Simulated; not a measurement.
# Zn8Br4N4, a composed functional: a self-consistent calculation at fixed positions

Program: an electronic-structure code (development build), plane waves with its own PAW datasets. The cell is a known structure type with other elements put in, then strained and with its atoms displaced. It was generated, and needn't be a real material.

## Input

Lengths are in Å, energies in eV and positions fractional. Keys for the starting density, mixing and convergence are left out.

```yaml
crystal:
  lattice:
    - [6.192556, -0.006494, 0.00393]
    - [-0.007824, 7.460721, -0.002865]
    - [0.003803, -0.002302, 6.001709]
  atoms:
    - { symbol: Zn, position: [0.367788, 0.334682, 0.675886] }
    - { symbol: Zn, position: [0.612067, 0.664872, 0.186643] }
    - { symbol: Zn, position: [0.126986, 0.802529, 0.174947] }
    - { symbol: Zn, position: [0.890008, 0.186726, 0.667955] }
    - { symbol: Zn, position: [0.025095, 0.423277, 0.329812] }
    - { symbol: Zn, position: [0.968874, 0.567246, 0.813235] }
    - { symbol: Zn, position: [0.475799, 0.941972, 0.837136] }
    - { symbol: Zn, position: [0.513745, 0.062769, 0.322142] }
    - { symbol: Br, position: [0.598083, 0.622555, 0.637557] }
    - { symbol: Br, position: [0.410694, 0.374455, 0.134564] }
    - { symbol: Br, position: [0.915625, 0.117126, 0.142727] }
    - { symbol: Br, position: [0.089199, 0.87401, 0.610821] }
    - { symbol: "N", position: [0.086845, 0.375912, 0.615204] }
    - { symbol: "N", position: [0.922693, 0.632712, 0.128271] }
    - { symbol: "N", position: [0.424114, 0.868635, 0.119023] }
    - { symbol: "N", position: [0.570471, 0.118865, 0.6251] }
kpoints:
  mp_grid: { grid: [3, 3, 3], shift: [0.0, 0.0, 0.0] }
magnetization:
  spin_polarized: false
scf:
  occupations: { method: fermi_dirac }
  lower_state_search: "off"
hamiltonian:
  pseudopotentials: { kind: paw }
  xc: { exchange: { slater: 0.13, pbe: 0.87 }, correlation: pbesol }
basis:
  ecutwfc: 420
```

## Result

- Free energy: -39115.1011 eV per cell, -2444.6938 eV per atom (its zero depends on the PAW datasets)
- Energy extrapolated to zero smearing: -39115.1010 eV per cell
- Valence electrons: 144
- k-points at the start of the run: 14
- Spin: not polarised

Electrons near each atom are the smooth valence density's integral over a sphere (radii in Å: Zn 1.40, Br 1.40, N 1.02). The spheres may overlap, only waves up to 11 Å⁻¹ are summed, and the values aren't ionic charges.

| Atom | Electrons |
|---|---|
| Zn 1 | 11.69 |
| Zn 2 | 11.54 |
| Zn 3 | 11.84 |
| Zn 4 | 11.48 |
| Zn 5 | 11.73 |
| Zn 6 | 11.51 |
| Zn 7 | 11.81 |
| Zn 8 | 11.60 |
| Br 9 | 6.16 |
| Br 10 | 6.17 |
| Br 11 | 6.13 |
| Br 12 | 6.14 |
| N 13 | 5.08 |
| N 14 | 4.90 |
| N 15 | 4.96 |
| N 16 | 4.84 |

Long-wave Fourier components of the smooth valence density, as its integral over the cell times exp(-iG·r), in electrons:

| h k l | d, Å | Re | Im |
|---|---|---|---|
| 0 1 0 | 7.461 | -2.42 | -0.02 |
| 1 0 0 | 6.192 | 0.23 | -2.37 |
| 0 0 1 | 6.002 | -2.05 | -1.40 |
| 1 -1 0 | 4.770 | -22.3 | 0.80 |
| 1 1 0 | 4.760 | -23.5 | -1.50 |
| 0 1 -1 | 4.678 | -15.4 | 24.2 |
| 0 1 1 | 4.675 | 17.9 | 22.7 |
| 1 0 1 | 4.312 | -3.67 | 1.40 |
| 1 0 -1 | 4.307 | -2.44 | -1.23 |
| 1 -1 1 | 3.737 | -5.69 | -7.22 |
| 1 -1 -1 | 3.732 | 2.91 | -8.87 |
| 1 1 1 | 3.730 | -4.23 | -7.92 |
| 0 2 0 | 3.730 | 2.20 | -0.61 |
| 1 1 -1 | 3.729 | 5.57 | -3.37 |

This state isn't known to be the ground state.
